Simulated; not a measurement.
# Ni2Sn2, PBE: a self-consistent calculation at fixed positions

Program: an electronic-structure code (development build), plane waves with its own PAW datasets. The cell is a known structure type with other elements put in, at an estimated volume. It was generated, and needn't be a real material.

## Input

Lengths are in Å, energies in eV and positions fractional. Keys for the starting density, mixing and convergence are left out.

```yaml
crystal:
  lattice:
    - [4.128655, 0.0, 0.0]
    - [-2.064327, 3.575523, 0.0]
    - [0.0, 0.0, 5.011537]
  atoms:
    - { symbol: Ni, position: [0.0, 0.0, 0.0] }
    - { symbol: Ni, position: [0.0, 0.0, 0.5] }
    - { symbol: Sn, position: [0.33333, 0.66667, 0.25] }
    - { symbol: Sn, position: [0.66666, 0.33333, 0.75] }
kpoints:
  mp_grid: { grid: [5, 5, 4], shift: [0.0, 0.0, 0.5] }
magnetization:
  spin_polarized: false
scf:
  occupations: { method: gaussian, width: 0.1901 }
  lower_state_search: "off"
hamiltonian:
  pseudopotentials: { kind: paw }
  xc: pbe
basis:
  ecutwfc: 420
```

## Result

- Free energy: -23728.7938 eV per cell, -5932.1984 eV per atom (its zero depends on the PAW datasets)
- Energy extrapolated to zero smearing: -23728.7791 eV per cell
- Valence electrons: 64
- k-points at the start of the run: 10
- Spin: not polarised

Electrons near each atom are the smooth valence density's integral over a sphere (radii in Å: Ni 1.38, Sn 1.40). The spheres may overlap, only waves up to 11 Å⁻¹ are summed, and the values aren't ionic charges.

| Atom | Electrons |
|---|---|
| Ni 1 | 17.74 |
| Ni 2 | 17.74 |
| Sn 3 | 12.32 |
| Sn 4 | 12.32 |

Long-wave Fourier components of the smooth valence density, as the integral over the cell of the density times exp(-iG·r), in electrons:

| h k l | d, Å | Re | Im |
|---|---|---|---|
| 0 1 0 | 3.575 | 20.1 | 0.00 |
| 1 0 0 | 3.575 | 20.1 | 0.00 |
| 1 -1 0 | 3.575 | 20.1 | 0.00 |
| 0 1 1 | 2.911 | 13.7 | 0.00 |
| 0 1 -1 | 2.911 | -13.7 | 0.00 |
| 1 0 1 | 2.911 | -13.7 | 0.00 |
| 1 0 -1 | 2.911 | 13.7 | 0.00 |
| 1 -1 1 | 2.911 | 13.7 | 0.00 |
| 1 -1 -1 | 2.911 | -13.7 | 0.00 |
| 0 0 2 | 2.506 | 10.8 | 0.00 |
| 1 1 0 | 2.064 | 32.3 | 0.00 |
| 1 -2 0 | 2.064 | 32.3 | 0.00 |
| 2 -1 0 | 2.064 | 32.3 | 0.00 |
| 0 1 2 | 2.052 | 26.7 | 0.00 |

This state isn't known to be the ground state. Spin polarisation was switched off, and a magnetic state may lie much lower.
